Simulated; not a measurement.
# Br2H6Ba4, PBE: a self-consistent calculation at fixed positions

Program: an electronic-structure code (development build), plane waves with its own PAW datasets. The cell is strained, with displaced atoms. It was generated, and needn't be a real material.

## Input

Lengths are in Å, energies in eV and positions fractional. Keys for the starting density, mixing and convergence are left out.

```yaml
crystal:
  lattice:
    - [6.669375, 3.973175, 0.01779]
    - [-2.186345, 3.90947, 0.033808]
    - [-0.013582, 0.058359, 7.695365]
  atoms:
    - { symbol: Br, position: [0.982226, 0.996665, 0.521422] }
    - { symbol: Br, position: [0.49829, 0.519438, 0.492697] }
    - { symbol: H, position: [0.176382, 0.536379, 0.118479] }
    - { symbol: H, position: [0.671854, 0.977829, 0.146185] }
    - { symbol: H, position: [0.316888, 0.977022, 0.846979] }
    - { symbol: H, position: [0.853909, 0.524737, 0.848841] }
    - { symbol: H, position: [0.011075, 0.998438, 0.990113] }
    - { symbol: H, position: [0.516498, 0.519488, 0.999771] }
    - { symbol: Ba, position: [0.171994, 0.493397, 0.78846] }
    - { symbol: Ba, position: [0.664571, 0.994351, 0.783422] }
    - { symbol: Ba, position: [0.353509, 0.993874, 0.213246] }
    - { symbol: Ba, position: [0.854481, 0.525801, 0.224272] }
kpoints:
  mp_grid: { grid: [3, 4, 3], shift: [0.0, 0.0, 0.0] }
magnetization:
  spin_polarized: false
scf:
  occupations: { method: fermi_dirac }
  lower_state_search: "off"
hamiltonian:
  pseudopotentials: { kind: paw }
  xc: pbe
basis:
  ecutwfc: 420
```

## Result

- Free energy: -29470.8525 eV per cell, -2455.9044 eV per atom (its zero depends on the PAW datasets)
- Energy extrapolated to zero smearing: -29470.8523 eV per cell
- Valence electrons: 60
- k-points at the start of the run: 19
- Spin: not polarised

Electrons near each atom are the smooth valence density's integral over a sphere (radii in Å: Br 1.40, H 0.66, Ba 1.40). The spheres may overlap, only waves up to 11 Å⁻¹ are summed, and the values aren't ionic charges.

| Atom | Electrons |
|---|---|
| Br 1 | 6.13 |
| Br 2 | 6.13 |
| H 3 | 0.64 |
| H 4 | 0.64 |
| H 5 | 0.64 |
| H 6 | 0.63 |
| H 7 | 0.58 |
| H 8 | 0.58 |
| Ba 9 | 7.37 |
| Ba 10 | 7.34 |
| Ba 11 | 7.35 |
| Ba 12 | 7.34 |

Long-wave Fourier components of the smooth valence density, as the integral over the cell of the density times exp(-iG·r), in electrons:

| h k l | d, Å | Re | Im |
|---|---|---|---|
| 1 0 0 | 7.760 | -0.12 | 0.31 |
| 0 0 1 | 7.695 | -0.54 | 0.74 |
| 1 0 1 | 5.476 | 0.33 | -0.38 |
| 1 0 -1 | 5.452 | -0.29 | -2.23 |
| 0 1 0 | 4.477 | 0.13 | 2.61 |
| 1 1 0 | 3.925 | -3.40 | 0.97 |
| 0 1 1 | 3.895 | 1.13 | 0.79 |
| 2 0 0 | 3.880 | 0.32 | 1.91 |
| 0 0 2 | 3.847 | -9.06 | -0.14 |
| 0 1 -1 | 3.845 | -0.95 | -0.64 |
| 1 -1 0 | 3.833 | -1.82 | 1.52 |
| 1 1 1 | 3.518 | -20.2 | 1.59 |
| 1 1 -1 | 3.475 | 2.69 | -1.04 |
| 2 0 1 | 3.470 | 4.88 | -3.06 |

This state isn't known to be the ground state.
